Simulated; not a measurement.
# PbTiO3, CAM-B3LYP: a self-consistent calculation at fixed positions

Program: an electronic-structure code (development build), plane waves with its own PAW datasets. The cell matches entry 2107529 of the Crystallography Open Database, at 1.005 times its volume per atom.

## Input

Lengths are in Å, energies in eV and positions fractional. Keys for the starting density, mixing and convergence are left out.

```yaml
crystal:
  lattice:
    - [3.97035854, 0.0, 0.0]
    - [0.0, 3.97035854, 0.0]
    - [0.0, 0.0, 3.97035854]
  atoms:
    - { symbol: Pb, position: [0.0, 0.0, 0.0] }
    - { symbol: Ti, position: [0.5, 0.5, 0.5], spin: 1.0 }
    - { symbol: O, position: [0.0, 0.5, 0.5] }
    - { symbol: O, position: [0.5, 0.0, 0.5] }
    - { symbol: O, position: [0.5, 0.5, 0.0] }
kpoints:
  mp_grid: { grid: [3, 3, 3], shift: [0, 0, 0] }
magnetization:
  spin_polarized: true
scf:
  occupations: { method: fermi_dirac, width: 0.0558 }
hamiltonian:
  pseudopotentials: { kind: paw }
  xc: cam_b3lyp
basis:
  ecutwfc: 420
```

## Result

The hybrid ran on the mesh above. Its free energy and density were then corrected to a 5×5×5 mesh, by adding the change that a BLYP run showed between the two meshes.

- Free energy: -16157.1442 eV per cell, -3231.4288 eV per atom (its zero depends on the PAW datasets)
- Valence electrons: 44
- k-points at the start of the run: 4
- Spin: collinear, with every site's spin moment under 0.01 μB

Electrons near each atom are the smooth valence density's integral over a sphere (radii in Å: Pb 1.40, Ti 1.40, O 0.95). The spheres may overlap, only waves up to 11 Å⁻¹ are summed, and the values aren't ionic charges.

| Atom | Electrons |
|---|---|
| Pb 1 | 11.73 |
| Ti 2 | 11.64 |
| O 3 | 5.75 |
| O 4 | 5.75 |
| O 5 | 5.75 |

Long-wave Fourier components of the smooth valence density, as its integral over the cell times exp(-iG·r), in electrons:

| h k l | d, Å | Re | Im |
|---|---|---|---|
| 0 0 1 | 3.970 | -4.32 | 0.00 |
| 0 1 0 | 3.970 | -4.32 | 0.00 |
| 1 0 0 | 3.970 | -4.32 | 0.00 |
| 0 1 1 | 2.808 | 9.26 | 0.00 |
| 0 1 -1 | 2.808 | 9.26 | 0.00 |
| 1 0 1 | 2.808 | 9.26 | 0.00 |
| 1 0 -1 | 2.808 | 9.26 | 0.00 |
| 1 1 0 | 2.808 | 9.26 | 0.00 |
| 1 -1 0 | 2.808 | 9.26 | 0.00 |
| 1 1 1 | 2.292 | 10.7 | 0.00 |
| 1 1 -1 | 2.292 | 10.7 | 0.00 |
| 1 -1 1 | 2.292 | 10.7 | 0.00 |
| 1 -1 -1 | 2.292 | 10.7 | 0.00 |
| 0 0 2 | 1.985 | 18.0 | 0.00 |

This state isn't known to be the ground state. A hybrid can settle in a wrong state on a partly filled d or f shell, so these values are doubtful.
